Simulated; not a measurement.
# Au4Sb4Te3S, PBE: a self-consistent calculation at fixed positions

Program: an electronic-structure code (development build), plane waves with its own PAW datasets. The cell is a crystal's, with a point defect. It was generated, and needn't be a real material.

## Input

Lengths are in Å, energies in eV and positions fractional. Keys for the starting density, mixing and convergence are left out.

```yaml
crystal:
  lattice:
    - [6.800656, -0.045451, -0.047961]
    - [-0.045451, 6.773514, -0.019897]
    - [-0.047961, -0.019897, 6.737043]
  atoms:
    - { symbol: Au, position: [0.003319, 0.029124, 0.009938] }
    - { symbol: Au, position: [0.463742, 0.998058, 0.493256] }
    - { symbol: Au, position: [0.505605, 0.486745, 0.004927] }
    - { symbol: Au, position: [0.023443, 0.483796, 0.488754] }
    - { symbol: Sb, position: [0.66588, 0.599384, 0.609148] }
    - { symbol: Sb, position: [0.86053, 0.377915, 0.114933] }
    - { symbol: Sb, position: [0.133344, 0.871547, 0.373031] }
    - { symbol: Sb, position: [0.397053, 0.10896, 0.88333] }
    - { symbol: Te, position: [0.348236, 0.345043, 0.387557] }
    - { symbol: Te, position: [0.145833, 0.614492, 0.880915] }
    - { symbol: Te, position: [0.882482, 0.11406, 0.587173] }
    - { symbol: S, position: [0.63318, 0.865532, 0.130177] }
kpoints:
  mp_grid: { grid: [3, 3, 3], shift: [0.5, 0.5, 0.5] }
magnetization:
  spin_polarized: false
scf:
  occupations: { method: fermi_dirac }
  lower_state_search: "off"
hamiltonian:
  pseudopotentials: { kind: paw }
  xc: pbe
basis:
  ecutwfc: 420
```

## Result

- Free energy: -100376.3497 eV per cell, -8364.6958 eV per atom (its zero depends on the PAW datasets)
- Energy extrapolated to zero smearing: -100376.2618 eV per cell
- Valence electrons: 190
- k-points at the start of the run: 14
- Spin: not polarised

Electrons near each atom are the smooth valence density's integral over a sphere (radii in Å: Au 1.40, Sb 1.40, Te 1.40, S 1.32). The spheres may overlap, only waves up to 11 Å⁻¹ are summed, and the values aren't ionic charges.

| Atom | Electrons |
|---|---|
| Au 1 | 17.80 |
| Au 2 | 17.96 |
| Au 3 | 17.88 |
| Au 4 | 18.04 |
| Sb 5 | 12.92 |
| Sb 6 | 13.06 |
| Sb 7 | 13.12 |
| Sb 8 | 12.92 |
| Te 9 | 14.19 |
| Te 10 | 14.04 |
| Te 11 | 14.07 |
| S 12 | 5.05 |

Long-wave Fourier components of the smooth valence density, as its integral over the cell times exp(-iG·r), in electrons:

| h k l | d, Å | Re | Im |
|---|---|---|---|
| 1 0 0 | 6.800 | 7.80 | -11.8 |
| 0 1 0 | 6.773 | -5.48 | -14.1 |
| 0 0 1 | 6.736 | -8.58 | -0.46 |
| 1 -1 0 | 4.831 | -1.85 | -8.97 |
| 1 0 -1 | 4.820 | 3.03 | 5.90 |
| 0 1 -1 | 4.791 | -1.16 | -3.14 |
| 1 1 0 | 4.767 | 4.55 | -4.16 |
| 0 1 1 | 4.762 | -10.6 | -1.62 |
| 1 0 1 | 4.752 | -5.37 | -3.46 |
| 1 -1 -1 | 3.937 | 24.4 | -0.62 |
| 1 1 -1 | 3.917 | 35.0 | 5.13 |
| 1 -1 1 | 3.915 | 17.6 | -5.27 |
| 1 1 1 | 3.865 | 30.8 | -2.58 |
| 2 0 0 | 3.400 | 39.5 | 8.15 |

This state isn't known to be the ground state.
